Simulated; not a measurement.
# Al2P2, r2SCAN: a self-consistent calculation at fixed positions

Program: an electronic-structure code (development build), plane waves with its own PAW datasets. The cell is a crystal's, with a point defect. It was generated, and needn't be a real material.

## Input

Lengths are in Å, energies in eV and positions fractional. Keys for the starting density, mixing and convergence are left out.

```yaml
crystal:
  lattice:
    - [-2.659063, 5.180211, 2.534197]
    - [2.704521, -0.045177, 2.670009]
    - [2.768628, 2.69953, -0.109284]
  atoms:
    - { symbol: Al, position: [0.998829, 0.909076, 0.017696] }
    - { symbol: P, position: [0.506136, 0.463799, 0.03749] }
    - { symbol: P, position: [0.086351, 0.340536, 0.285968] }
    - { symbol: Al, position: [0.606956, 0.949126, 0.194712] }
kpoints:
  mp_grid: { grid: [3, 6, 6], shift: [0.0, 0.5, 0.0] }
magnetization:
  spin_polarized: false
scf:
  occupations: { method: fermi_dirac, width: 0.1453 }
  lower_state_search: "off"
hamiltonian:
  pseudopotentials: { kind: paw }
  xc: r2scan
basis:
  ecutwfc: 500
```

## Result

- Free energy: -2597.9568 eV per cell, -649.4892 eV per atom (its zero depends on the PAW datasets)
- Energy extrapolated to zero smearing: -2597.9331 eV per cell
- Valence electrons: 16
- k-points at the start of the run: 54
- Spin: not polarised

Electrons near each atom are the smooth valence density's integral over a sphere (radii in Å: Al 1.40, P 1.39). The spheres may overlap, only waves up to 11 Å⁻¹ are summed, and the values aren't ionic charges.

| Atom | Electrons |
|---|---|
| Al 1 | 2.57 |
| P 2 | 4.82 |
| P 3 | 4.77 |
| Al 4 | 2.69 |

Long-wave Fourier components of the smooth valence density, as its integral over the cell times exp(-iG·r), in electrons:

| h k l | d, Å | Re | Im |
|---|---|---|---|
| 1 0 0 | 6.036 | -0.13 | -0.54 |
| 1 0 1 | 3.300 | -2.61 | -0.32 |
| 0 1 0 | 3.278 | -2.03 | -1.76 |
| 0 1 1 | 3.269 | -2.52 | 1.27 |
| 0 0 1 | 3.224 | 2.52 | -3.31 |
| 1 -1 0 | 3.125 | 2.08 | 1.64 |
| 1 1 1 | 3.053 | 1.99 | 2.57 |
| 2 0 0 | 3.018 | 3.35 | -2.26 |
| 1 -1 -1 | 2.724 | 0.07 | -0.54 |
| 1 1 0 | 2.686 | 0.10 | 0.03 |
| 2 0 1 | 2.651 | 0.00 | -0.93 |
| 1 0 -1 | 2.536 | -0.84 | 0.97 |
| 2 -1 0 | 2.450 | -0.44 | 1.31 |
| 2 1 1 | 2.384 | -0.72 | 1.10 |

This state isn't known to be the ground state.
